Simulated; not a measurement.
# Tb2Ga4, PBE: a self-consistent calculation at fixed positions

Program: an electronic-structure code (development build), plane waves with its own PAW datasets. The cell is a known structure type with other elements put in, at an estimated volume. It was generated, and needn't be a real material.

## Input

Lengths are in Å, energies in eV and positions fractional. Keys for the starting density, mixing and convergence are left out.

```yaml
crystal:
  lattice:
    - [8.43511004, 0.0, 0.0]
    - [-2.10877751, 3.65251288, 0.0]
    - [0.0, 0.0, 4.33098985]
  atoms:
    - { symbol: Tb, position: [0.0, 0.0, 0.0], spin: 6.0 }
    - { symbol: Tb, position: [0.5, 0.0, 0.0], spin: 6.0 }
    - { symbol: Ga, position: [0.33335, 0.3333, 0.5], spin: 0.0 }
    - { symbol: Ga, position: [0.83335, 0.3333, 0.5], spin: 0.0 }
    - { symbol: Ga, position: [0.1667, 0.6667, 0.5], spin: 0.0 }
    - { symbol: Ga, position: [0.6667, 0.6667, 0.5], spin: 0.0 }
kpoints:
  mp_grid: { grid: [3, 5, 4], shift: [0.5, 0.5, 0.0] }
magnetization:
  spin_polarized: true
scf:
  occupations: { method: fermi_dirac }
hamiltonian:
  pseudopotentials: { kind: paw }
  xc: pbe
basis:
  ecutwfc: 420
```

## Result

- Free energy: -35023.3024 eV per cell, -5837.2171 eV per atom (its zero depends on the PAW datasets)
- Energy extrapolated to zero smearing: -35023.0710 eV per cell
- Valence electrons: 90
- k-points at the start of the run: 31 (the crystal's symmetry wasn't imposed)
- Spin: collinear
- Total spin moment of the cell: about 11.9 μB

Electrons near each atom are the smooth valence density's integral over a sphere (radii in Å: Tb 1.40, Ga 1.40). The spheres may overlap, only waves up to 11 Å⁻¹ are summed, and the values aren't ionic charges. The spin moments are the program's own, from other spheres that don't overlap.

| Atom | Electrons | Spin moment, μB |
|---|---|---|
| Tb 1 | 16.64 | 5.86 |
| Tb 2 | 16.64 | 5.86 |
| Ga 3 | 12.27 | -0.01 |
| Ga 4 | 12.27 | -0.01 |
| Ga 5 | 12.27 | -0.01 |
| Ga 6 | 12.27 | -0.01 |

Long-wave Fourier components of the smooth valence density, as its integral over the cell times exp(-iG·r), in electrons:

| h k l | d, Å | Re | Im |
|---|---|---|---|
| 0 0 1 | 4.331 | -14.0 | 0.00 |
| 0 1 0 | 3.652 | 6.14 | 0.00 |
| 2 0 0 | 3.652 | 6.12 | 0.01 |
| 2 -1 0 | 3.652 | 6.13 | 0.01 |
| 0 1 1 | 2.792 | 39.1 | 0.00 |
| 0 1 -1 | 2.792 | 39.1 | 0.00 |
| 2 0 1 | 2.792 | 39.2 | -0.01 |
| 2 0 -1 | 2.792 | 39.2 | -0.01 |
| 2 -1 1 | 2.792 | 39.2 | -0.01 |
| 2 -1 -1 | 2.792 | 39.2 | -0.01 |
| 0 0 2 | 2.166 | 46.1 | 0.00 |
| 2 1 0 | 2.109 | 45.1 | -0.01 |
| 2 -2 0 | 2.109 | 45.1 | -0.01 |
| 4 -1 0 | 2.109 | 45.1 | -0.02 |

This state isn't known to be the ground state. An open f shell has many self-consistent states, and a run often ends in a higher one.
